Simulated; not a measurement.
# I2Sb2Se4Mo2, PBE: a self-consistent calculation at fixed positions

Program: an electronic-structure code (development build), plane waves with its own PAW datasets. The cell is a known structure type with other elements put in, then strained and with its atoms displaced. It was generated, and needn't be a real material.

## Input

Lengths are in Å, energies in eV and positions fractional. Keys for the starting density, mixing and convergence are left out.

```yaml
crystal:
  lattice:
    - [-0.019353, 4.016875, 0.082472]
    - [6.212716, -2.040371, -0.143927]
    - [0.364401, -0.207516, -10.417821]
  atoms:
    - { symbol: I, position: [0.506604, 0.777425, 0.922083] }
    - { symbol: I, position: [0.640492, 0.23624, 0.051534] }
    - { symbol: Sb, position: [0.347216, 0.635879, 0.324656] }
    - { symbol: Sb, position: [0.601756, 0.378403, 0.708824] }
    - { symbol: Se, position: [0.086442, 0.146812, 0.748436] }
    - { symbol: Se, position: [0.965343, 0.872289, 0.22787] }
    - { symbol: Se, position: [0.331365, 0.75197, 0.570744] }
    - { symbol: Se, position: [0.621139, 0.29782, 0.422839] }
    - { symbol: Mo, position: [0.876594, 0.948826, 0.45895] }
    - { symbol: Mo, position: [0.990374, 0.018836, 0.012829] }
kpoints:
  mp_grid: { grid: [5, 3, 2], shift: [0.0, 0.5, 0.5] }
magnetization:
  spin_polarized: false
scf:
  occupations: { method: fermi_dirac }
  lower_state_search: "off"
hamiltonian:
  pseudopotentials: { kind: paw }
  xc: pbe
basis:
  ecutwfc: 420
```

## Result

- Free energy: -59778.2924 eV per cell, -5977.8292 eV per atom (its zero depends on the PAW datasets)
- Energy extrapolated to zero smearing: -59778.1433 eV per cell
- Valence electrons: 156
- k-points at the start of the run: 15
- Spin: not polarised

Electrons near each atom are the smooth valence density's integral over a sphere (radii in Å: I 1.40, Sb 1.40, Se 1.40, Mo 1.40). The spheres may overlap, only waves up to 11 Å⁻¹ are summed, and the values aren't ionic charges.

| Atom | Electrons |
|---|---|
| I 1 | 15.35 |
| I 2 | 15.37 |
| Sb 3 | 13.07 |
| Sb 4 | 13.24 |
| Se 5 | 15.31 |
| Se 6 | 15.31 |
| Se 7 | 15.07 |
| Se 8 | 14.87 |
| Mo 9 | 12.50 |
| Mo 10 | 13.31 |

Long-wave Fourier components of the smooth valence density, as its integral over the cell times exp(-iG·r), in electrons:

| h k l | d, Å | Re | Im |
|---|---|---|---|
| 0 0 1 | 10.404 | -5.66 | -1.34 |
| 0 1 0 | 6.196 | 23.9 | 2.50 |
| 0 1 1 | 5.447 | 30.1 | -10.7 |
| 0 1 -1 | 5.207 | -0.18 | -3.62 |
| 0 0 2 | 5.202 | 11.5 | 7.30 |
| 0 1 2 | 4.088 | 5.27 | -0.81 |
| 0 1 -2 | 3.887 | 19.3 | 6.13 |
| 1 -1 0 | 3.828 | 11.1 | 3.46 |
| 1 0 0 | 3.810 | -10.1 | 8.82 |
| 1 -1 -1 | 3.657 | 13.5 | 0.78 |
| 1 0 -1 | 3.603 | -3.43 | 16.1 |
| 1 0 1 | 3.552 | 13.2 | 0.13 |
| 1 -1 1 | 3.531 | 0.46 | 5.68 |
| 0 0 3 | 3.468 | 17.9 | -13.1 |

This state isn't known to be the ground state.
